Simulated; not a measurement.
# Th4C8, r2SCAN: a self-consistent calculation at fixed positions

Program: an electronic-structure code (development build), plane waves with its own PAW datasets. The cell is a known structure type with other elements put in, then strained and with its atoms displaced. It was generated, and needn't be a real material.

## Input

Lengths are in Å, energies in eV and positions fractional. Keys for the starting density, mixing and convergence are left out.

```yaml
crystal:
  lattice:
    - [5.982742, -0.015372, 0.052349]
    - [-0.015372, 5.955387, 0.116108]
    - [0.052349, 0.116108, 6.039775]
  atoms:
    - { symbol: Th, position: [0.265428, 0.235042, 0.253243] }
    - { symbol: Th, position: [0.744555, 0.747138, 0.26066] }
    - { symbol: Th, position: [0.249575, 0.759572, 0.752474] }
    - { symbol: Th, position: [0.728247, 0.245748, 0.751085] }
    - { symbol: C, position: [0.899052, 0.894571, 0.897016] }
    - { symbol: C, position: [0.105813, 0.096498, 0.90503] }
    - { symbol: C, position: [0.904577, 0.103175, 0.087959] }
    - { symbol: C, position: [0.105468, 0.898693, 0.088122] }
    - { symbol: C, position: [0.589877, 0.601505, 0.599351] }
    - { symbol: C, position: [0.394308, 0.405875, 0.578274] }
    - { symbol: C, position: [0.597002, 0.407296, 0.398663] }
    - { symbol: C, position: [0.405788, 0.601329, 0.397761] }
kpoints:
  mp_grid: { grid: [3, 3, 3], shift: [0.5, 0.0, 0.5] }
magnetization:
  spin_polarized: false
scf:
  occupations: { method: fermi_dirac, width: 0.0601 }
  lower_state_search: "off"
hamiltonian:
  pseudopotentials: { kind: paw }
  xc: r2scan
basis:
  ecutwfc: 500
```

## Result

- Free energy: -54978.7822 eV per cell, -4581.5652 eV per atom (its zero depends on the PAW datasets)
- Energy extrapolated to zero smearing: -54978.7193 eV per cell
- Valence electrons: 80
- k-points at the start of the run: 14
- Spin: not polarised

Electrons near each atom are the smooth valence density's integral over a sphere (radii in Å: Th 1.40, C 1.06). The spheres may overlap, only waves up to 11 Å⁻¹ are summed, and the values aren't ionic charges.

| Atom | Electrons |
|---|---|
| Th 1 | 8.69 |
| Th 2 | 8.77 |
| Th 3 | 8.73 |
| Th 4 | 8.68 |
| C 5 | 4.05 |
| C 6 | 4.22 |
| C 7 | 4.11 |
| C 8 | 4.20 |
| C 9 | 4.21 |
| C 10 | 4.35 |
| C 11 | 4.29 |
| C 12 | 4.32 |

Long-wave Fourier components of the smooth valence density, as the integral over the cell of the density times exp(-iG·r), in electrons:

| h k l | d, Å | Re | Im |
|---|---|---|---|
| 0 0 1 | 6.036 | -0.48 | -0.07 |
| 1 0 0 | 5.982 | -2.68 | -0.53 |
| 0 1 0 | 5.952 | 1.27 | 0.47 |
| 0 1 1 | 4.323 | 16.3 | 0.47 |
| 1 0 1 | 4.287 | 16.4 | 0.28 |
| 1 -1 0 | 4.231 | 16.1 | -2.12 |
| 1 0 -1 | 4.212 | 16.4 | -0.95 |
| 1 1 0 | 4.207 | 15.8 | -0.06 |
| 0 1 -1 | 4.158 | 16.6 | -0.99 |
| 1 1 1 | 3.518 | -0.27 | 15.4 |
| 1 -1 -1 | 3.490 | -0.86 | 15.0 |
| 1 -1 1 | 3.440 | -0.94 | -15.6 |
| 1 1 -1 | 3.389 | 1.44 | -14.7 |
| 0 0 2 | 3.018 | -8.98 | 1.46 |

This state isn't known to be the ground state.
